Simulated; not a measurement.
# SO2Sm2, a composed functional: a self-consistent calculation at fixed positions

Program: an electronic-structure code (development build), plane waves with its own PAW datasets. The cell is strained, with displaced atoms. It was generated, and needn't be a real material.

## Input

Lengths are in Å, energies in eV and positions fractional. Keys for the starting density, mixing and convergence are left out.

```yaml
crystal:
  lattice:
    - [1.945448, 3.345993, 0.016621]
    - [-1.95217, 3.349874, 0.067223]
    - [-0.0873, 0.083513, 7.079396]
  atoms:
    - { symbol: S, position: [0.99972, 0.007225, 0.987109] }
    - { symbol: O, position: [0.365489, 0.354535, 0.630401] }
    - { symbol: O, position: [0.701699, 0.656522, 0.354089] }
    - { symbol: Sm, position: [0.308668, 0.353234, 0.297585] }
    - { symbol: Sm, position: [0.645959, 0.737497, 0.689759] }
kpoints:
  mp_grid: { grid: [5, 5, 3], shift: [0.5, 0.5, 0.5] }
magnetization:
  spin_polarized: false
scf:
  occupations: { method: gaussian, width: 0.032 }
  lower_state_search: "off"
hamiltonian:
  pseudopotentials: { kind: paw }
  xc:
    exchange: { pbe: { weight: 1.0, kappa: 1.124, mu: 0.2237 } }
    correlation: lda
basis:
  ecutwfc: 420
```

## Result

- Free energy: -18728.6251 eV per cell, -3745.7250 eV per atom (its zero depends on the PAW datasets)
- Energy extrapolated to zero smearing: -18728.6198 eV per cell
- Valence electrons: 50
- k-points at the start of the run: 38
- Spin: not polarised

Electrons near each atom are the smooth valence density's integral over a sphere (radii in Å: S 1.32, O 0.95, Sm 1.40). The spheres may overlap, only waves up to 11 Å⁻¹ are summed, and the values aren't ionic charges.

| Atom | Electrons |
|---|---|
| S 1 | 5.33 |
| O 2 | 5.77 |
| O 3 | 5.77 |
| Sm 4 | 13.83 |
| Sm 5 | 13.82 |

Long-wave Fourier components of the smooth valence density, as the integral over the cell of the density times exp(-iG·r), in electrons:

| h k l | d, Å | Re | Im |
|---|---|---|---|
| 0 0 1 | 7.076 | -11.3 | -0.29 |
| 0 0 2 | 3.538 | -13.7 | -0.83 |
| 0 1 0 | 3.370 | -9.11 | 1.97 |
| 1 0 0 | 3.365 | -10.9 | -0.28 |
| 1 1 0 | 3.347 | -13.0 | 2.63 |
| 0 1 1 | 3.084 | -0.98 | 3.55 |
| 1 1 1 | 3.055 | 15.5 | -0.84 |
| 1 0 -1 | 3.051 | 17.0 | 2.34 |
| 1 0 1 | 3.028 | 0.40 | -3.34 |
| 0 1 -1 | 3.003 | 17.0 | -5.69 |
| 1 1 -1 | 2.998 | 2.49 | -1.32 |
| 0 1 2 | 2.483 | 8.12 | -2.61 |
| 1 1 2 | 2.462 | 9.34 | -0.93 |
| 1 0 -2 | 2.450 | 6.28 | -2.66 |

This state isn't known to be the ground state. Spin polarisation was switched off, and a magnetic state may lie much lower.
